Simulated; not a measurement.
# La2H2I2, r2SCAN: a self-consistent calculation at fixed positions

Program: an electronic-structure code (development build), plane waves with its own PAW datasets. The cell is a known structure type with other elements put in, then strained and with its atoms displaced. It was generated, and needn't be a real material.

## Input

Lengths are in Å, energies in eV and positions fractional. Keys for the starting density, mixing and convergence are left out.

```yaml
crystal:
  lattice:
    - [4.183284, -0.041936, -0.010206]
    - [-0.041936, 4.217632, 0.028102]
    - [-0.022416, 0.06172, 9.173549]
  atoms:
    - { symbol: La, position: [0.034456, 0.474788, 0.152193] }
    - { symbol: La, position: [0.480588, 0.029083, 0.836577] }
    - { symbol: H, position: [0.047151, 0.006945, 0.027004] }
    - { symbol: H, position: [0.522718, 0.433944, 0.975309] }
    - { symbol: I, position: [0.031677, 0.472122, 0.686287] }
    - { symbol: I, position: [0.519018, 0.990687, 0.333995] }
kpoints:
  mp_grid: { grid: [4, 4, 2], shift: [0.5, 0.0, 0.0] }
magnetization:
  spin_polarized: false
scf:
  occupations: { method: gaussian, width: 0.0138 }
  lower_state_search: "off"
hamiltonian:
  pseudopotentials: { kind: paw }
  xc: r2scan
basis:
  ecutwfc: 500
```

## Result

- Free energy: -27623.2222 eV per cell, -4603.8704 eV per atom (its zero depends on the PAW datasets)
- Energy extrapolated to zero smearing: -27623.2216 eV per cell
- Valence electrons: 58
- k-points at the start of the run: 16
- Spin: not polarised

Electrons near each atom are the smooth valence density's integral over a sphere (radii in Å: La 1.40, H 0.66, I 1.40). The spheres may overlap, only waves up to 11 Å⁻¹ are summed, and the values aren't ionic charges.

| Atom | Electrons |
|---|---|
| La 1 | 8.15 |
| La 2 | 8.24 |
| H 3 | 0.66 |
| H 4 | 0.66 |
| I 5 | 15.18 |
| I 6 | 15.13 |

Long-wave Fourier components of the smooth valence density, as its integral over the cell times exp(-iG·r), in electrons:

| h k l | d, Å | Re | Im |
|---|---|---|---|
| 0 0 1 | 9.173 | -1.75 | 1.27 |
| 0 0 2 | 4.586 | -19.4 | 1.63 |
| 0 1 0 | 4.217 | 0.30 | -4.10 |
| 1 0 0 | 4.183 | -0.38 | -3.27 |
| 0 1 1 | 3.851 | 1.11 | -13.6 |
| 1 0 -1 | 3.812 | -1.38 | -12.8 |
| 0 1 -1 | 3.812 | -4.46 | 11.5 |
| 1 0 1 | 3.799 | 4.64 | 10.9 |
| 0 1 2 | 3.125 | -0.15 | 24.9 |
| 1 0 -2 | 3.098 | 1.59 | 25.6 |
| 0 1 -2 | 3.084 | 3.24 | -22.1 |
| 1 0 2 | 3.083 | -4.54 | -22.9 |
| 0 0 3 | 3.058 | 13.0 | -4.80 |
| 1 -1 0 | 3.000 | -25.4 | 5.11 |

This state isn't known to be the ground state.
